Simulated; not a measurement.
# MnKNa2O2, a composed functional: a self-consistent calculation at fixed positions

Program: an electronic-structure code (development build), plane waves with its own PAW datasets. The cell is a known structure type with other elements put in, at an estimated volume. It was generated, and needn't be a real material.

## Input

Lengths are in Å, energies in eV and positions fractional. Keys for the starting density, mixing and convergence are left out.

```yaml
crystal:
  lattice:
    - [0.0, 4.32692022, 0.0]
    - [4.32692022, 0.0, 0.0]
    - [2.16345961, 2.16345961, -5.44539962]
  atoms:
    - { symbol: Mn, position: [0.0, 0.0, 0.0] }
    - { symbol: K, position: [0.581, 0.581, 0.838] }
    - { symbol: Na, position: [0.266, 0.766, 0.468] }
    - { symbol: Na, position: [0.766, 0.266, 0.468] }
    - { symbol: O, position: [0.833, 0.833, 0.334] }
    - { symbol: O, position: [0.159, 0.159, 0.682] }
kpoints:
  mp_grid: { grid: [5, 5, 4], shift: [0.0, 0.0, 0.5] }
magnetization:
  spin_polarized: false
scf:
  occupations: { method: cold, width: 0.1153 }
  lower_state_search: "off"
hamiltonian:
  pseudopotentials: { kind: paw }
  xc: { exchange: rpbe, correlation: pbe }
basis:
  ecutwfc: 420
```

## Result

- Free energy: -9561.7927 eV per cell, -1593.6321 eV per atom (its zero depends on the PAW datasets)
- Energy extrapolated to zero smearing: -9561.7930 eV per cell
- Valence electrons: 54
- k-points at the start of the run: 30
- Spin: not polarised

Electrons near each atom are the smooth valence density's integral over a sphere (radii in Å: Mn 1.40, K 1.40, Na 1.40, O 0.95). The spheres may overlap, only waves up to 11 Å⁻¹ are summed, and the values aren't ionic charges.

| Atom | Electrons |
|---|---|
| Mn 1 | 15.30 |
| K 2 | 7.93 |
| Na 3 | 8.42 |
| Na 4 | 8.42 |
| O 5 | 5.68 |
| O 6 | 5.68 |

Long-wave Fourier components of the smooth valence density, as its integral over the cell times exp(-iG·r), in electrons:

| h k l | d, Å | Re | Im |
|---|---|---|---|
| 0 0 1 | 5.445 | -3.52 | 3.20 |
| 0 1 0 | 4.021 | 12.0 | 3.23 |
| 1 0 0 | 4.021 | 12.0 | 3.23 |
| 0 1 1 | 4.021 | 12.0 | -3.23 |
| 1 0 1 | 4.021 | 12.0 | -3.23 |
| 1 1 1 | 3.060 | 11.2 | 0.00 |
| 1 -1 0 | 3.060 | 11.2 | 0.00 |
| 0 1 2 | 2.781 | 1.17 | -4.04 |
| 0 1 -1 | 2.781 | 1.17 | 4.04 |
| 1 0 2 | 2.781 | 1.17 | -4.04 |
| 1 0 -1 | 2.781 | 1.17 | 4.04 |
| 0 0 2 | 2.723 | 15.0 | 9.68 |
| 1 1 0 | 2.667 | 20.4 | -6.58 |
| 1 1 2 | 2.667 | 20.4 | 6.58 |

This state isn't known to be the ground state.
